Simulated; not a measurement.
# Be5Pd, PBE: a self-consistent calculation at fixed positions

Program: an electronic-structure code (development build), plane waves with its own PAW datasets. The cell is a known structure type with other elements put in, at an estimated volume. It was generated, and needn't be a real material.

## Input

Lengths are in Å, energies in eV and positions fractional. Keys for the starting density, mixing and convergence are left out.

```yaml
crystal:
  lattice:
    - [0.0, 2.977075, 2.977075]
    - [2.977075, 0.0, 2.977075]
    - [2.977075, 2.977075, 0.0]
  atoms:
    - { symbol: Be, position: [0.625, 0.625, 0.625] }
    - { symbol: Be, position: [0.125, 0.625, 0.625] }
    - { symbol: Be, position: [0.625, 0.625, 0.125] }
    - { symbol: Be, position: [0.625, 0.125, 0.625] }
    - { symbol: Pd, position: [0.0, 0.0, 0.0] }
    - { symbol: Be, position: [0.25, 0.25, 0.25] }
kpoints:
  mp_grid: { grid: [5, 5, 5], shift: [0.0, 0.0, 0.0] }
magnetization:
  spin_polarized: false
scf:
  occupations: { method: fermi_dirac }
  lower_state_search: "off"
hamiltonian:
  pseudopotentials: { kind: paw }
  xc: pbe
basis:
  ecutwfc: 420
```

## Result

- Free energy: -7438.5348 eV per cell, -1239.7558 eV per atom (its zero depends on the PAW datasets)
- Energy extrapolated to zero smearing: -7438.5222 eV per cell
- Valence electrons: 28
- k-points at the start of the run: 10
- Spin: not polarised

Electrons near each atom are the smooth valence density's integral over a sphere (radii in Å: Be 1.31, Pd 1.40). The spheres may overlap, only waves up to 11 Å⁻¹ are summed, and the values aren't ionic charges.

| Atom | Electrons |
|---|---|
| Be 1 | 2.55 |
| Be 2 | 2.55 |
| Be 3 | 2.55 |
| Be 4 | 2.55 |
| Pd 5 | 17.64 |
| Be 6 | 1.97 |

Long-wave Fourier components of the smooth valence density, as its integral over the cell times exp(-iG·r), in electrons:

| h k l | d, Å | Re | Im |
|---|---|---|---|
| 0 0 1 | 3.438 | 11.6 | 0.45 |
| 0 1 0 | 3.438 | 11.6 | 0.45 |
| 1 0 0 | 3.438 | 11.6 | 0.45 |
| 1 1 1 | 3.438 | 11.6 | -0.45 |
| 0 1 1 | 2.977 | 11.0 | 0.00 |
| 1 0 1 | 2.977 | 11.0 | 0.00 |
| 1 1 0 | 2.977 | 11.0 | 0.00 |
| 0 1 -1 | 2.105 | 8.03 | 0.00 |
| 1 0 -1 | 2.105 | 8.03 | 0.00 |
| 1 1 2 | 2.105 | 8.03 | 0.00 |
| 1 2 1 | 2.105 | 8.03 | 0.00 |
| 1 -1 0 | 2.105 | 8.03 | 0.00 |
| 2 1 1 | 2.105 | 8.03 | 0.00 |
| 0 1 2 | 1.795 | 6.03 | -0.08 |

This state isn't known to be the ground state.
